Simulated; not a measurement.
# Pb3, a composed functional: a self-consistent calculation at fixed positions

Program: an electronic-structure code (development build), plane waves with its own PAW datasets. The cell is a crystal's, with a point defect. It was generated, and needn't be a real material.

## Input

Lengths are in Å, energies in eV and positions fractional. Keys for the starting density, mixing and convergence are left out.

```yaml
crystal:
  lattice:
    - [4.729707, -0.127496, 0.084751]
    - [-0.127496, 4.907644, -0.127602]
    - [0.084751, -0.127602, 4.809415]
  atoms:
    - { symbol: Pb, position: [0.939343, 0.592239, 0.499316] }
    - { symbol: Pb, position: [0.4634, 0.02539, 0.468217] }
    - { symbol: Pb, position: [0.439677, 0.448521, 0.033937] }
kpoints:
  mp_grid: { grid: [4, 4, 4], shift: [0.0, 0.0, 0.0] }
magnetization:
  spin_polarized: false
scf:
  occupations: { method: fermi_dirac, width: 0.0255 }
  lower_state_search: "off"
hamiltonian:
  pseudopotentials: { kind: paw }
  xc: { exchange: slater, correlation: pbe }
basis:
  ecutwfc: 420
```

## Result

- Free energy: -34515.1111 eV per cell, -11505.0370 eV per atom (its zero depends on the PAW datasets)
- Energy extrapolated to zero smearing: -34515.1093 eV per cell
- Valence electrons: 42
- k-points at the start of the run: 36
- Spin: not polarised

Electrons near each atom are the smooth valence density's integral over a sphere (radii in Å: Pb 1.40). The spheres may overlap, only waves up to 11 Å⁻¹ are summed, and the values aren't ionic charges.

| Atom | Electrons |
|---|---|
| Pb 1 | 11.93 |
| Pb 2 | 11.96 |
| Pb 3 | 11.94 |

Long-wave Fourier components of the smooth valence density, as its integral over the cell times exp(-iG·r), in electrons:

| h k l | d, Å | Re | Im |
|---|---|---|---|
| 0 1 0 | 4.898 | -8.54 | 0.76 |
| 0 0 1 | 4.802 | -10.6 | -4.38 |
| 1 0 0 | 4.723 | -10.2 | -2.38 |
| 0 1 -1 | 3.520 | -8.23 | -6.13 |
| 1 -1 0 | 3.491 | -4.23 | -9.75 |
| 1 0 1 | 3.425 | -8.39 | -1.02 |
| 0 1 1 | 3.345 | -9.47 | -5.71 |
| 1 1 0 | 3.315 | -9.89 | 6.32 |
| 1 0 -1 | 3.312 | -6.16 | -7.31 |
| 1 -1 1 | 2.909 | 17.1 | 8.76 |
| 1 -1 -1 | 2.745 | 17.0 | 8.55 |
| 1 1 -1 | 2.743 | 17.3 | 3.11 |
| 1 1 1 | 2.714 | 18.8 | 3.62 |
| 0 2 0 | 2.449 | 12.5 | -3.65 |

This state isn't known to be the ground state.
